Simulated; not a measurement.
# Cs3AlF6, r2SCAN: a self-consistent calculation at fixed positions

Program: an electronic-structure code (development build), plane waves with its own PAW datasets. The cell matches entry 7713195 of the Crystallography Open Database, at 1.023 times its volume per atom.

## Input

Lengths are in Å, energies in eV and positions fractional. Keys for the starting density, mixing and convergence are left out.

```yaml
crystal:
  lattice:
    - [0.0, 4.696683, 4.696683]
    - [4.696683, 0.0, 4.696683]
    - [4.696683, 4.696683, 0.0]
  atoms:
    - { symbol: Cs, position: [0.75, 0.75, 0.75] }
    - { symbol: Cs, position: [0.25, 0.25, 0.25] }
    - { symbol: Cs, position: [0.0, 0.0, 0.0] }
    - { symbol: Al, position: [0.5, 0.5, 0.5] }
    - { symbol: F, position: [0.3067, 0.6933, 0.6933] }
    - { symbol: F, position: [0.6933, 0.3067, 0.6933] }
    - { symbol: F, position: [0.6933, 0.3067, 0.3067] }
    - { symbol: F, position: [0.3067, 0.6933, 0.3067] }
    - { symbol: F, position: [0.6933, 0.6933, 0.3067] }
    - { symbol: F, position: [0.3067, 0.3067, 0.6933] }
kpoints:
  mp_grid: { grid: [4, 4, 4], shift: [0.0, 0.0, 0.0] }
magnetization:
  spin_polarized: false
scf:
  occupations: { method: tetrahedron }
  lower_state_search: "off"
hamiltonian:
  pseudopotentials: { kind: paw }
  xc: r2scan
basis:
  ecutwfc: 500
```

## Result

- Free energy: -22473.3635 eV per cell, -2247.3363 eV per atom (its zero depends on the PAW datasets)
- Valence electrons: 72
- k-points at the start of the run: 8
- Spin: not polarised

Electrons near each atom are the smooth valence density's integral over a sphere (radii in Å: Cs 1.40, Al 1.40, F 0.96). The spheres may overlap, only waves up to 11 Å⁻¹ are summed, and the values aren't ionic charges.

| Atom | Electrons |
|---|---|
| Cs 1 | 6.67 |
| Cs 2 | 6.67 |
| Cs 3 | 6.72 |
| Al 4 | 4.58 |
| F 5 | 6.78 |
| F 6 | 6.78 |
| F 7 | 6.78 |
| F 8 | 6.78 |
| F 9 | 6.78 |
| F 10 | 6.78 |

Long-wave Fourier components of the smooth valence density, as its integral over the cell times exp(-iG·r), in electrons:

| h k l | d, Å | Re | Im |
|---|---|---|---|
| 0 1 0 | 5.423 | -9.36 | 0.00 |
| 1 0 0 | 5.423 | -9.36 | 0.00 |
| 0 0 1 | 5.423 | -9.36 | 0.00 |
| 1 1 1 | 5.423 | -9.36 | 0.00 |
| 0 1 1 | 4.697 | 12.0 | 0.00 |
| 1 0 1 | 4.697 | 12.0 | 0.00 |
| 1 1 0 | 4.697 | 12.0 | 0.00 |
| 1 -1 0 | 3.321 | 5.33 | 0.00 |
| 1 2 1 | 3.321 | 5.33 | 0.00 |
| 2 1 1 | 3.321 | 5.33 | 0.00 |
| 0 1 -1 | 3.321 | 5.33 | 0.00 |
| 1 0 -1 | 3.321 | 5.33 | 0.00 |
| 1 1 2 | 3.321 | 5.33 | 0.00 |
| 0 1 2 | 2.832 | 4.33 | 0.00 |

This state isn't known to be the ground state.
